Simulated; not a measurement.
# Sb4Zr4Sn4, r2SCAN: a self-consistent calculation at fixed positions

Program: an electronic-structure code (development build), plane waves with its own PAW datasets. The cell is a known structure type with other elements put in, then strained and with its atoms displaced. It was generated, and needn't be a real material.

## Input

Lengths are in Å, energies in eV and positions fractional. Keys for the starting density, mixing and convergence are left out.

```yaml
crystal:
  lattice:
    - [-5.57905, 0.001169, -0.008781]
    - [2.804843, 0.023972, 9.641579]
    - [2.788477, 4.95205, 0.017014]
  atoms:
    - { symbol: Sb, position: [0.527947, 0.099321, 0.262229] }
    - { symbol: Sb, position: [0.709092, 0.404442, 0.210073] }
    - { symbol: Sb, position: [0.431813, 0.912064, 0.766281] }
    - { symbol: Sb, position: [0.285836, 0.577289, 0.771533] }
    - { symbol: Zr, position: [0.992559, 0.987876, 0.261699] }
    - { symbol: Zr, position: [0.26282, 0.499942, 0.258374] }
    - { symbol: Zr, position: [0.997808, 0.994123, 0.72836] }
    - { symbol: Zr, position: [0.76299, 0.508156, 0.785771] }
    - { symbol: Sn, position: [0.296375, 0.229086, 0.596568] }
    - { symbol: Sn, position: [0.950574, 0.252296, 0.888804] }
    - { symbol: Sn, position: [0.676415, 0.746582, 0.376487] }
    - { symbol: Sn, position: [0.023223, 0.75361, 0.085139] }
kpoints:
  mp_grid: { grid: [4, 2, 4], shift: [0.0, 0.0, 0.0] }
magnetization:
  spin_polarized: false
scf:
  occupations: { method: fermi_dirac }
  lower_state_search: "off"
hamiltonian:
  pseudopotentials: { kind: paw }
  xc: r2scan
basis:
  ecutwfc: 500
```

## Result

- Free energy: -66933.1999 eV per cell, -5577.7667 eV per atom (its zero depends on the PAW datasets)
- Energy extrapolated to zero smearing: -66933.1119 eV per cell
- Valence electrons: 164
- k-points at the start of the run: 20
- Spin: not polarised

Electrons near each atom are the smooth valence density's integral over a sphere (radii in Å: Sb 1.40, Zr 1.40, Sn 1.40). The spheres may overlap, only waves up to 11 Å⁻¹ are summed, and the values aren't ionic charges.

| Atom | Electrons |
|---|---|
| Sb 1 | 13.20 |
| Sb 2 | 13.30 |
| Sb 3 | 13.26 |
| Sb 4 | 13.26 |
| Zr 5 | 10.40 |
| Zr 6 | 10.32 |
| Zr 7 | 10.42 |
| Zr 8 | 10.40 |
| Sn 9 | 12.39 |
| Sn 10 | 12.32 |
| Sn 11 | 12.43 |
| Sn 12 | 12.44 |

Long-wave Fourier components of the smooth valence density, as its integral over the cell times exp(-iG·r), in electrons:

| h k l | d, Å | Re | Im |
|---|---|---|---|
| 0 1 0 | 9.637 | 0.87 | -0.27 |
| 0 0 1 | 4.953 | 5.57 | -0.02 |
| 0 2 0 | 4.819 | 11.9 | -0.79 |
| 1 -1 -1 | 4.718 | -5.13 | -0.10 |
| 1 -1 0 | 4.715 | 3.77 | -4.22 |
| 1 0 0 | 4.714 | 2.89 | -1.35 |
| 1 0 -1 | 4.707 | -1.82 | 0.44 |
| 0 1 1 | 4.414 | -6.18 | 2.79 |
| 0 1 -1 | 4.396 | -8.88 | 1.87 |
| 1 -2 -1 | 3.886 | 4.57 | 6.82 |
| 1 -2 0 | 3.877 | 7.16 | -8.44 |
| 1 1 0 | 3.876 | 2.70 | -1.51 |
| 1 1 -1 | 3.866 | -5.38 | -1.79 |
| 0 2 1 | 3.462 | 1.84 | 8.65 |

This state isn't known to be the ground state.
